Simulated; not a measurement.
# Nb4Ru4Ge4, PBE: a self-consistent calculation at fixed positions

Program: an electronic-structure code (development build), plane waves with its own PAW datasets. The cell is a known structure type with other elements put in, then strained and with its atoms displaced. It was generated, and needn't be a real material.

## Input

Lengths are in Å, energies in eV and positions fractional. Keys for the starting density, mixing and convergence are left out.

```yaml
crystal:
  lattice:
    - [6.360778, -0.104836, 0.032183]
    - [-0.063214, 3.826734, -0.042688]
    - [0.036951, -0.081284, 7.36547]
  atoms:
    - { symbol: Nb, position: [0.00841, 0.268239, 0.697537] }
    - { symbol: Nb, position: [0.545914, 0.748914, 0.172434] }
    - { symbol: Nb, position: [0.484678, 0.249391, 0.849714] }
    - { symbol: Nb, position: [0.007052, 0.757283, 0.344439] }
    - { symbol: Ru, position: [0.347549, 0.196481, 0.448721] }
    - { symbol: Ru, position: [0.145425, 0.767324, 0.9376] }
    - { symbol: Ru, position: [0.875198, 0.184248, 0.085268] }
    - { symbol: Ru, position: [0.640003, 0.693157, 0.535681] }
    - { symbol: Ge, position: [0.713306, 0.19943, 0.419533] }
    - { symbol: Ge, position: [0.783354, 0.726371, 0.859216] }
    - { symbol: Ge, position: [0.223249, 0.218558, 0.11077] }
    - { symbol: Ge, position: [0.254285, 0.757727, 0.602836] }
kpoints:
  mp_grid: { grid: [3, 5, 3], shift: [0.0, 0.0, 0.0] }
magnetization:
  spin_polarized: false
scf:
  occupations: { method: fermi_dirac }
  lower_state_search: "off"
hamiltonian:
  pseudopotentials: { kind: paw }
  xc: pbe
basis:
  ecutwfc: 420
```

## Result

- Free energy: -58903.5373 eV per cell, -4908.6281 eV per atom (its zero depends on the PAW datasets)
- Energy extrapolated to zero smearing: -58903.3928 eV per cell
- Valence electrons: 172
- k-points at the start of the run: 23
- Spin: not polarised

Electrons near each atom are the smooth valence density's integral over a sphere (radii in Å: Nb 1.40, Ru 1.40, Ge 1.40). The spheres may overlap, only waves up to 11 Å⁻¹ are summed, and the values aren't ionic charges.

| Atom | Electrons |
|---|---|
| Nb 1 | 11.55 |
| Nb 2 | 11.32 |
| Nb 3 | 11.35 |
| Nb 4 | 11.43 |
| Ru 5 | 15.78 |
| Ru 6 | 15.73 |
| Ru 7 | 15.59 |
| Ru 8 | 15.93 |
| Ge 9 | 14.36 |
| Ge 10 | 13.67 |
| Ge 11 | 14.05 |
| Ge 12 | 14.13 |

Long-wave Fourier components of the smooth valence density, as its integral over the cell times exp(-iG·r), in electrons:

| h k l | d, Å | Re | Im |
|---|---|---|---|
| 0 0 1 | 7.364 | -3.61 | 0.49 |
| 1 0 0 | 6.358 | 3.51 | -1.32 |
| 1 0 1 | 4.835 | 20.0 | -0.21 |
| 1 0 -1 | 4.790 | 14.6 | -4.57 |
| 0 1 0 | 3.825 | 9.61 | 1.52 |
| 0 0 2 | 3.682 | 24.6 | 2.31 |
| 0 1 -1 | 3.425 | 15.9 | 6.14 |
| 0 1 1 | 3.364 | -10.9 | -11.1 |
| 1 -1 0 | 3.326 | 6.60 | -6.21 |
| 1 1 0 | 3.231 | -0.86 | -2.72 |
| 1 0 2 | 3.200 | -20.8 | -6.52 |
| 2 0 0 | 3.179 | -18.1 | -7.23 |
| 1 0 -2 | 3.173 | 7.89 | -0.84 |
| 1 -1 1 | 3.059 | 13.3 | 1.06 |

This state isn't known to be the ground state.
